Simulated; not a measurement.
# Rb2Br6W, r2SCAN: a self-consistent calculation at fixed positions

Program: an electronic-structure code (development build), plane waves with its own PAW datasets. The cell matches entry 8104193 of the Crystallography Open Database, at 1.039 times its volume per atom.

## Input

Lengths are in Å, energies in eV and positions fractional. Keys for the starting density, mixing and convergence are left out.

```yaml
crystal:
  lattice:
    - [0.0, 5.312347, 5.312347]
    - [5.312347, 0.0, 5.312347]
    - [5.312347, 5.312347, 0.0]
  atoms:
    - { symbol: Rb, position: [0.25, 0.25, 0.25] }
    - { symbol: Rb, position: [0.75, 0.75, 0.75] }
    - { symbol: Br, position: [0.75979, 0.24021, 0.24021] }
    - { symbol: Br, position: [0.24021, 0.75979, 0.24021] }
    - { symbol: Br, position: [0.24021, 0.75979, 0.75979] }
    - { symbol: Br, position: [0.75979, 0.24021, 0.75979] }
    - { symbol: Br, position: [0.24021, 0.24021, 0.75979] }
    - { symbol: Br, position: [0.75979, 0.75979, 0.24021] }
    - { symbol: W, position: [0.0, 0.0, 0.0] }
kpoints:
  mp_grid: { grid: [3, 3, 3], shift: [0.0, 0.0, 0.0] }
magnetization:
  spin_polarized: false
scf:
  occupations: { method: fermi_dirac }
  lower_state_search: "off"
hamiltonian:
  pseudopotentials: { kind: paw }
  xc: r2scan
basis:
  ecutwfc: 500
```

## Result

- Free energy: -33721.2762 eV per cell, -3746.8085 eV per atom (its zero depends on the PAW datasets)
- Energy extrapolated to zero smearing: -33721.1312 eV per cell
- Valence electrons: 74
- k-points at the start of the run: 4
- Spin: not polarised

Electrons near each atom are the smooth valence density's integral over a sphere (radii in Å: Rb 1.40, Br 1.40, W 1.40). The spheres may overlap, only waves up to 11 Å⁻¹ are summed, and the values aren't ionic charges.

| Atom | Electrons |
|---|---|
| Rb 1 | 7.43 |
| Rb 2 | 7.43 |
| Br 3 | 6.13 |
| Br 4 | 6.13 |
| Br 5 | 6.13 |
| Br 6 | 6.13 |
| Br 7 | 6.13 |
| Br 8 | 6.13 |
| W 9 | 12.19 |

Long-wave Fourier components of the smooth valence density, as its integral over the cell times exp(-iG·r), in electrons:

| h k l | d, Å | Re | Im |
|---|---|---|---|
| 0 0 1 | 6.134 | 13.7 | 0.00 |
| 0 1 0 | 6.134 | 13.7 | 0.00 |
| 1 0 0 | 6.134 | 13.7 | 0.00 |
| 1 1 1 | 6.134 | 13.7 | 0.00 |
| 0 1 1 | 5.312 | 8.36 | 0.00 |
| 1 0 1 | 5.312 | 8.36 | 0.00 |
| 1 1 0 | 5.312 | 8.36 | 0.00 |
| 0 1 -1 | 3.756 | 11.5 | 0.00 |
| 1 0 -1 | 3.756 | 11.5 | 0.00 |
| 1 1 2 | 3.756 | 11.5 | 0.00 |
| 1 -1 0 | 3.756 | 11.5 | 0.00 |
| 1 2 1 | 3.756 | 11.5 | 0.00 |
| 2 1 1 | 3.756 | 11.5 | 0.00 |
| 0 1 2 | 3.204 | 7.34 | 0.00 |

This state isn't known to be the ground state.
